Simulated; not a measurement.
# Mn2V4O8, PBE +U: a self-consistent calculation at fixed positions

Program: an electronic-structure code (development build), plane waves with its own PAW datasets. The cell is a known structure type with other elements put in, at an estimated volume. It was generated, and needn't be a real material.

## Input

Lengths are in Å, energies in eV and positions fractional. Keys for the starting density, mixing and convergence are left out.

```yaml
crystal:
  lattice:
    - [0.0, 4.10827356, 4.10827356]
    - [4.10827356, 0.0, 4.10827356]
    - [4.10827356, 4.10827356, 0.0]
  atoms:
    - { symbol: Mn, position: [0.0, 0.0, 0.0] }
    - { symbol: Mn, position: [0.25, 0.25, 0.25] }
    - { symbol: V, position: [0.625, 0.625, 0.625] }
    - { symbol: V, position: [0.125, 0.625, 0.625] }
    - { symbol: V, position: [0.625, 0.625, 0.125] }
    - { symbol: V, position: [0.625, 0.125, 0.625] }
    - { symbol: O, position: [0.384, 0.384, 0.384] }
    - { symbol: O, position: [0.402, 0.866, 0.866] }
    - { symbol: O, position: [0.384, 0.384, 0.848] }
    - { symbol: O, position: [0.866, 0.402, 0.866] }
    - { symbol: O, position: [0.848, 0.384, 0.384] }
    - { symbol: O, position: [0.866, 0.866, 0.866] }
    - { symbol: O, position: [0.384, 0.848, 0.384] }
    - { symbol: O, position: [0.866, 0.866, 0.402] }
kpoints:
  mp_grid: { grid: [4, 4, 4], shift: [0.0, 0.0, 0.0] }
magnetization:
  spin_polarized: true
scf:
  occupations: { method: fermi_dirac }
hamiltonian:
  pseudopotentials: { kind: paw }
  xc: pbe
  hubbard:
    projectors: all-electron-ortho-atomic
    sites:
      - { species: Mn, l: d, u_eff: 6.7 }
      - { species: V, l: d, u_eff: 5.92 }
basis:
  ecutwfc: 420
```

## Result

- Free energy: -23976.4563 eV per cell, -1712.6040 eV per atom (its zero depends on the PAW datasets)
- Energy extrapolated to zero smearing: -23976.4563 eV per cell
- Valence electrons: 130
- k-points at the start of the run: 36 (the crystal's symmetry wasn't imposed)
- Spin: collinear
- Total spin moment of the cell: about 0.0 μB

Electrons near each atom are the smooth valence density's integral over a sphere (radii in Å: Mn 1.40, V 1.40, O 0.95). The spheres may overlap, only waves up to 11 Å⁻¹ are summed, and the values aren't ionic charges. The spin moments are the program's own, from other spheres that don't overlap.

| Atom | Electrons | Spin moment, μB |
|---|---|---|
| Mn 1 | 15.10 | 3.86 |
| Mn 2 | 15.10 | -3.86 |
| V 3 | 13.09 | -1.53 |
| V 4 | 13.10 | 1.53 |
| V 5 | 13.09 | 1.52 |
| V 6 | 13.09 | -1.52 |
| O 7 | 5.90 | -0.01 |
| O 8 | 5.90 | 0.01 |
| O 9 | 5.90 | 0.00 |
| O 10 | 5.90 | 0.00 |
| O 11 | 5.90 | -0.02 |
| O 12 | 5.90 | 0.02 |
| O 13 | 5.90 | -0.03 |
| O 14 | 5.90 | 0.03 |

Long-wave Fourier components of the smooth valence density, as its integral over the cell times exp(-iG·r), in electrons:

| h k l | d, Å | Re | Im |
|---|---|---|---|
| 0 0 1 | 4.744 | -4.83 | 4.82 |
| 0 1 0 | 4.744 | -4.82 | 4.82 |
| 1 0 0 | 4.744 | -4.85 | 4.85 |
| 1 1 1 | 4.744 | -4.84 | -4.84 |
| 0 1 -1 | 2.905 | 20.8 | 0.00 |
| 1 0 -1 | 2.905 | 20.8 | 0.00 |
| 1 1 2 | 2.905 | 20.8 | 0.00 |
| 1 2 1 | 2.905 | 20.8 | 0.00 |
| 1 -1 0 | 2.905 | 20.8 | 0.00 |
| 2 1 1 | 2.905 | 20.8 | 0.00 |
| 0 1 2 | 2.477 | 18.6 | 18.6 |
| 0 2 1 | 2.477 | 18.5 | 18.5 |
| 1 0 2 | 2.477 | 18.5 | 18.5 |
| 1 1 -1 | 2.477 | 18.5 | -18.5 |

This state isn't known to be the ground state.
